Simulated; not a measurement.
# Cs4Ag2As8F2, r2SCAN: a self-consistent calculation at fixed positions

Program: an electronic-structure code (development build), plane waves with its own PAW datasets. The cell is a slab in vacuum. It was generated, and needn't be a real material.

## Input

Lengths are in Å, energies in eV and positions fractional. Keys for the starting density, mixing and convergence are left out.

```yaml
crystal:
  lattice:
    - [12.561205, 0.0, 0.0]
    - [-1.363506, -5.68861, 0.0]
    - [0.0, 0.0, 17.849777]
  atoms:
    - { symbol: Cs, position: [0.883503, 0.770512, 0.158406] }
    - { symbol: Cs, position: [0.622261, 0.080322, 0.158284] }
    - { symbol: Cs, position: [0.095709, 0.576552, 0.366998] }
    - { symbol: Cs, position: [0.396788, 0.241784, 0.341079] }
    - { symbol: Ag, position: [0.246493, 0.422066, 0.151747] }
    - { symbol: Ag, position: [0.760267, 0.940503, 0.350412] }
    - { symbol: As, position: [0.855318, 0.294065, 0.281405] }
    - { symbol: As, position: [0.849719, 0.165945, 0.036656] }
    - { symbol: As, position: [0.647421, 0.652287, 0.040245] }
    - { symbol: As, position: [0.633848, 0.553113, 0.278994] }
    - { symbol: As, position: [0.147552, 0.051275, 0.228349] }
    - { symbol: As, position: [0.12673, 0.668572, 0.08149] }
    - { symbol: As, position: [0.363459, 0.175164, 0.083784] }
    - { symbol: As, position: [0.36075, 0.794298, 0.23562] }
    - { symbol: F, position: [0.247644, 0.938429, 0.161318] }
    - { symbol: F, position: [0.753374, 0.409496, 0.353188] }
kpoints:
  mp_grid: { grid: [2, 3, 1], shift: [0.0, 0.0, 0.0] }
magnetization:
  spin_polarized: false
scf:
  occupations: { method: cold, width: 0.0131 }
  lower_state_search: "off"
hamiltonian:
  pseudopotentials: { kind: paw }
  xc: r2scan
basis:
  ecutwfc: 500
```

## Result

- Free energy: -78473.5323 eV per cell, -4904.5958 eV per atom (its zero depends on the PAW datasets)
- Energy extrapolated to zero smearing: -78473.5327 eV per cell
- Valence electrons: 208
- k-points at the start of the run: 4
- Spin: not polarised

Electrons near each atom are the smooth valence density's integral over a sphere (radii in Å: Cs 1.40, Ag 1.40, As 1.40, F 0.96). The spheres may overlap, only waves up to 11 Å⁻¹ are summed, and the values aren't ionic charges.

| Atom | Electrons |
|---|---|
| Cs 1 | 6.71 |
| Cs 2 | 6.71 |
| Cs 3 | 6.68 |
| Cs 4 | 6.71 |
| Ag 5 | 18.06 |
| Ag 6 | 17.98 |
| As 7 | 13.92 |
| As 8 | 13.53 |
| As 9 | 13.52 |
| As 10 | 13.70 |
| As 11 | 13.92 |
| As 12 | 13.57 |
| As 13 | 13.60 |
| As 14 | 13.73 |
| F 15 | 6.71 |
| F 16 | 6.66 |

Long-wave Fourier components of the smooth valence density, as its integral over the cell times exp(-iG·r), in electrons:

| h k l | d, Å | Re | Im |
|---|---|---|---|
| 0 0 1 | 17.850 | 50.8 | -150 |
| 1 0 0 | 12.215 | 1.29 | 3.47 |
| 1 0 1 | 10.081 | -4.86 | -20.0 |
| 1 0 -1 | 10.081 | 3.91 | -20.6 |
| 0 0 2 | 8.925 | -41.5 | -32.2 |
| 1 0 2 | 7.206 | -45.6 | 11.4 |
| 1 0 -2 | 7.206 | 52.0 | 10.2 |
| 2 0 0 | 6.108 | -63.2 | 1.47 |
| 0 0 3 | 5.950 | 24.3 | -16.2 |
| 2 0 1 | 5.779 | -8.94 | 45.3 |
| 2 0 -1 | 5.779 | -12.5 | -50.0 |
| 1 -1 0 | 5.689 | 2.86 | 5.04 |
| 0 1 0 | 5.689 | 1.01 | -3.70 |
| 1 -1 1 | 5.421 | 4.80 | -1.58 |

This state isn't known to be the ground state.
